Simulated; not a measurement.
# Au8In4Rb2, PBE: a self-consistent calculation at fixed positions

Program: an electronic-structure code (development build), plane waves with its own PAW datasets. The cell is a crystal's, with a point defect. It was generated, and needn't be a real material.

## Input

Lengths are in Å, energies in eV and positions fractional. Keys for the starting density, mixing and convergence are left out.

```yaml
crystal:
  lattice:
    - [-4.424347, 4.261053, 4.003403]
    - [4.576794, -4.442686, 4.360147]
    - [4.455635, 4.473974, -4.197359]
  atoms:
    - { symbol: Au, position: [0.003614, 0.48524, 0.81538] }
    - { symbol: Au, position: [0.491756, 0.660621, 0.460653] }
    - { symbol: Au, position: [0.714711, 0.20197, 0.211258] }
    - { symbol: In, position: [0.177545, 0.015933, 0.48062] }
    - { symbol: Au, position: [0.514267, 0.327334, 0.501529] }
    - { symbol: Au, position: [0.015377, 0.514709, 0.193346] }
    - { symbol: Au, position: [0.808518, 0.008949, 0.479548] }
    - { symbol: Au, position: [0.308582, 0.80781, 0.777406] }
    - { symbol: In, position: [0.622508, 0.127959, 0.755505] }
    - { symbol: In, position: [0.158132, 0.349232, 0.46619] }
    - { symbol: Au, position: [0.381675, 0.884713, 0.263069] }
    - { symbol: In, position: [0.857989, 0.640772, 0.497417] }
    - { symbol: Rb, position: [0.240175, 0.265217, 0.98811] }
    - { symbol: Rb, position: [0.739756, 0.750244, 0.013913] }
kpoints:
  mp_grid: { grid: [3, 3, 3], shift: [0.5, 0.5, 0.0] }
magnetization:
  spin_polarized: false
scf:
  occupations: { method: fermi_dirac }
  lower_state_search: "off"
hamiltonian:
  pseudopotentials: { kind: paw }
  xc: pbe
basis:
  ecutwfc: 420
```

## Result

- Free energy: -134121.8334 eV per cell, -9580.1310 eV per atom (its zero depends on the PAW datasets)
- Energy extrapolated to zero smearing: -134121.7481 eV per cell
- Valence electrons: 222
- k-points at the start of the run: 14
- Spin: not polarised

Electrons near each atom are the smooth valence density's integral over a sphere (radii in Å: Au 1.40, In 1.40, Rb 1.40). The spheres may overlap, only waves up to 11 Å⁻¹ are summed, and the values aren't ionic charges.

| Atom | Electrons |
|---|---|
| Au 1 | 17.79 |
| Au 2 | 17.93 |
| Au 3 | 17.84 |
| In 4 | 11.69 |
| Au 5 | 17.97 |
| Au 6 | 17.88 |
| Au 7 | 17.94 |
| Au 8 | 17.80 |
| In 9 | 11.47 |
| In 10 | 11.62 |
| Au 11 | 17.85 |
| In 12 | 11.51 |
| Rb 13 | 7.51 |
| Rb 14 | 7.50 |

Long-wave Fourier components of the smooth valence density, as its integral over the cell times exp(-iG·r), in electrons:

| h k l | d, Å | Re | Im |
|---|---|---|---|
| 0 0 1 | 6.301 | -50.3 | -15.9 |
| 1 -1 0 | 6.249 | -49.0 | 9.53 |
| 0 1 0 | 6.246 | -5.38 | -0.30 |
| 0 1 -1 | 6.173 | -3.15 | 4.32 |
| 1 0 -1 | 6.023 | 9.48 | -7.02 |
| 1 0 0 | 5.906 | -6.04 | 0.69 |
| 1 -1 -1 | 4.514 | -38.7 | -3.24 |
| 1 -1 1 | 4.364 | -27.3 | -0.27 |
| 1 1 -1 | 4.177 | -18.0 | -2.54 |
| 1 -2 0 | 3.681 | 7.51 | 7.24 |
| 0 1 1 | 3.642 | -13.0 | -2.19 |
| 1 -2 1 | 3.624 | -9.05 | -6.29 |
| 1 0 -2 | 3.607 | -17.5 | 12.5 |
| 0 1 -2 | 3.598 | 3.98 | -6.88 |

This state isn't known to be the ground state.
